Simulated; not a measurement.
# CuCl2Ca2O2, r2SCAN: a self-consistent calculation at fixed positions

Program: an electronic-structure code (development build), plane waves with its own PAW datasets. The cell is strained, with displaced atoms. It was generated, and needn't be a real material.

## Input

Lengths are in Å, energies in eV and positions fractional. Keys for the starting density, mixing and convergence are left out.

```yaml
crystal:
  lattice:
    - [3.2e-05, 3.812434, 0.002201]
    - [3.827809, 3.2e-05, -0.002392]
    - [1.918568, 1.901957, -7.411431]
  atoms:
    - { symbol: Cu, position: [0.539855, 0.46086, 0.999485] }
    - { symbol: Cl, position: [0.324131, 0.314662, 0.363877] }
    - { symbol: Cl, position: [0.707736, 0.702938, 0.613687] }
    - { symbol: Ca, position: [0.09232, 0.107734, 0.792542] }
    - { symbol: Ca, position: [0.908267, 0.914725, 0.202769] }
    - { symbol: O, position: [0.515515, 0.001606, 0.992041] }
    - { symbol: O, position: [0.985425, 0.494555, 6.2e-05] }
kpoints:
  mp_grid: { grid: [5, 5, 3], shift: [0.0, 0.5, 0.0] }
magnetization:
  spin_polarized: true
scf:
  occupations: { method: gaussian, width: 0.1459 }
hamiltonian:
  pseudopotentials: { kind: paw }
  xc: r2scan
basis:
  ecutwfc: 500
```

## Result

- Free energy: -13589.1007 eV per cell, -1941.3001 eV per atom (its zero depends on the PAW datasets)
- Energy extrapolated to zero smearing: -13589.0973 eV per cell
- Valence electrons: 65
- k-points at the start of the run: 38
- Spin: collinear, with every site's spin moment under 0.01 μB

Electrons near each atom are the smooth valence density's integral over a sphere (radii in Å: Cu 1.40, Cl 1.28, Ca 1.40, O 0.95). The spheres may overlap, only waves up to 11 Å⁻¹ are summed, and the values aren't ionic charges.

| Atom | Electrons |
|---|---|
| Cu 1 | 19.85 |
| Cl 2 | 6.29 |
| Cl 3 | 6.27 |
| Ca 4 | 8.48 |
| Ca 5 | 8.49 |
| O 6 | 5.78 |
| O 7 | 5.82 |

Long-wave Fourier components of the smooth valence density, as the integral over the cell of the density times exp(-iG·r), in electrons:

| h k l | d, Å | Re | Im |
|---|---|---|---|
| 0 0 1 | 7.411 | 25.6 | -0.21 |
| 0 1 1 | 3.707 | -8.87 | -4.47 |
| 0 0 2 | 3.706 | 14.8 | 0.28 |
| 0 1 0 | 3.705 | -7.59 | -4.63 |
| 1 0 0 | 3.693 | -7.45 | 5.17 |
| 1 0 1 | 3.691 | -8.99 | 4.77 |
| 0 1 2 | 3.028 | -11.7 | -2.61 |
| 0 1 -1 | 3.024 | -11.1 | -4.45 |
| 1 0 -1 | 3.020 | -10.8 | 3.68 |
| 1 0 2 | 3.017 | -12.0 | 4.05 |
| 1 1 1 | 2.701 | 21.5 | -1.40 |
| 1 -1 0 | 2.701 | 19.9 | -6.03 |
| 1 -1 -1 | 2.539 | 3.02 | -5.50 |
| 1 1 2 | 2.538 | 3.60 | -0.47 |

This state isn't known to be the ground state.
